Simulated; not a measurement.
# INb, r2SCAN: a self-consistent calculation at fixed positions

Program: an electronic-structure code (development build), plane waves with its own PAW datasets. The cell is a known structure type with other elements put in, at an estimated volume. It was generated, and needn't be a real material.

## Input

Lengths are in Å, energies in eV and positions fractional. Keys for the starting density, mixing and convergence are left out.

```yaml
crystal:
  lattice:
    - [3.68283371, 0.0, 0.0]
    - [0.0, 3.68283371, 0.0]
    - [0.0, 0.0, 4.33881884]
  atoms:
    - { symbol: I, position: [0.0, 0.0, 0.0] }
    - { symbol: Nb, position: [0.5, 0.5, 0.5] }
kpoints:
  mp_grid: { grid: [5, 5, 4], shift: [0.0, 0.0, 0.0] }
magnetization:
  spin_polarized: false
scf:
  occupations: { method: fermi_dirac }
  lower_state_search: "off"
hamiltonian:
  pseudopotentials: { kind: paw }
  xc: r2scan
basis:
  ecutwfc: 500
```

## Result

- Free energy: -12088.9938 eV per cell, -6044.4969 eV per atom (its zero depends on the PAW datasets)
- Energy extrapolated to zero smearing: -12088.9298 eV per cell
- Valence electrons: 30
- k-points at the start of the run: 18
- Spin: not polarised

Electrons near each atom are the smooth valence density's integral over a sphere (radii in Å: I 1.40, Nb 1.40). The spheres may overlap, only waves up to 11 Å⁻¹ are summed, and the values aren't ionic charges.

| Atom | Electrons |
|---|---|
| I 1 | 15.03 |
| Nb 2 | 10.90 |

Long-wave Fourier components of the smooth valence density, as its integral over the cell times exp(-iG·r), in electrons:

| h k l | d, Å | Re | Im |
|---|---|---|---|
| 0 0 1 | 4.339 | 3.68 | 0.00 |
| 0 1 0 | 3.683 | 3.63 | 0.00 |
| 1 0 0 | 3.683 | 3.63 | 0.00 |
| 0 1 1 | 2.808 | 15.7 | 0.00 |
| 0 1 -1 | 2.808 | 15.7 | 0.00 |
| 1 0 1 | 2.808 | 15.7 | 0.00 |
| 1 0 -1 | 2.808 | 15.7 | 0.00 |
| 1 1 0 | 2.604 | 14.4 | 0.00 |
| 1 -1 0 | 2.604 | 14.4 | 0.00 |
| 1 1 1 | 2.233 | 2.93 | 0.00 |
| 1 1 -1 | 2.233 | 2.93 | 0.00 |
| 1 -1 1 | 2.233 | 2.93 | 0.00 |
| 1 -1 -1 | 2.233 | 2.93 | 0.00 |
| 0 0 2 | 2.169 | 11.7 | 0.00 |

This state isn't known to be the ground state.
